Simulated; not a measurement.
# Sn4La2Cu2, a composed functional: a self-consistent calculation at fixed positions

Program: an electronic-structure code (development build), plane waves with its own PAW datasets. The cell is a known structure type with other elements put in, then strained and with its atoms displaced. It was generated, and needn't be a real material.

## Input

Lengths are in Å, energies in eV and positions fractional. Keys for the starting density, mixing and convergence are left out.

```yaml
crystal:
  lattice:
    - [4.518405, 0.007761, -0.021074]
    - [2.242602, -9.564266, 0.006172]
    - [0.020843, 0.007726, -4.438374]
  atoms:
    - { symbol: Sn, position: [0.029437, 0.923932, 0.763625] }
    - { symbol: Sn, position: [0.960518, 0.081362, 0.2697] }
    - { symbol: La, position: [0.385156, 0.227727, 0.777869] }
    - { symbol: La, position: [0.597111, 0.781287, 0.269786] }
    - { symbol: Sn, position: [0.754675, 0.491096, 0.743512] }
    - { symbol: Sn, position: [0.232598, 0.514219, 0.235402] }
    - { symbol: Cu, position: [0.154546, 0.650808, 0.72333] }
    - { symbol: Cu, position: [0.831011, 0.345025, 0.253717] }
kpoints:
  mp_grid: { grid: [4, 2, 4], shift: [0.5, 0.0, 0.5] }
magnetization:
  spin_polarized: false
scf:
  occupations: { method: fermi_dirac }
  lower_state_search: "off"
hamiltonian:
  pseudopotentials: { kind: paw }
  xc:
    exchange: { pbe: { weight: 1.0, kappa: 1.194, mu: 0.1981 } }
    correlation: pbesol
basis:
  ecutwfc: 420
```

## Result

- Free energy: -49822.0541 eV per cell, -6227.7568 eV per atom (its zero depends on the PAW datasets)
- Energy extrapolated to zero smearing: -49822.0104 eV per cell
- Valence electrons: 116
- k-points at the start of the run: 16
- Spin: not polarised

Electrons near each atom are the smooth valence density's integral over a sphere (radii in Å: Sn 1.40, La 1.40, Cu 1.40). The spheres may overlap, only waves up to 11 Å⁻¹ are summed, and the values aren't ionic charges.

| Atom | Electrons |
|---|---|
| Sn 1 | 12.44 |
| Sn 2 | 12.46 |
| La 3 | 8.18 |
| La 4 | 8.18 |
| Sn 5 | 12.41 |
| Sn 6 | 12.42 |
| Cu 7 | 18.67 |
| Cu 8 | 18.66 |

Long-wave Fourier components of the smooth valence density, as its integral over the cell times exp(-iG·r), in electrons:

| h k l | d, Å | Re | Im |
|---|---|---|---|
| 0 1 0 | 9.568 | -20.9 | -0.32 |
| 0 2 0 | 4.784 | 8.90 | -0.67 |
| 0 0 1 | 4.438 | -2.71 | -0.20 |
| 1 0 0 | 4.401 | 29.3 | 0.93 |
| 1 1 0 | 4.394 | 23.8 | 0.81 |
| 0 1 -1 | 4.032 | 24.0 | -2.13 |
| 0 1 1 | 4.021 | -22.1 | -2.96 |
| 1 -1 0 | 3.693 | -14.7 | -0.04 |
| 1 2 0 | 3.681 | -12.9 | -2.26 |
| 0 2 -1 | 3.259 | -13.0 | 1.72 |
| 0 2 1 | 3.248 | 14.9 | 4.31 |
| 0 3 0 | 3.189 | 9.60 | 2.27 |
| 1 0 1 | 3.140 | 15.0 | 0.25 |
| 1 1 1 | 3.136 | -21.9 | -1.01 |

This state isn't known to be the ground state.
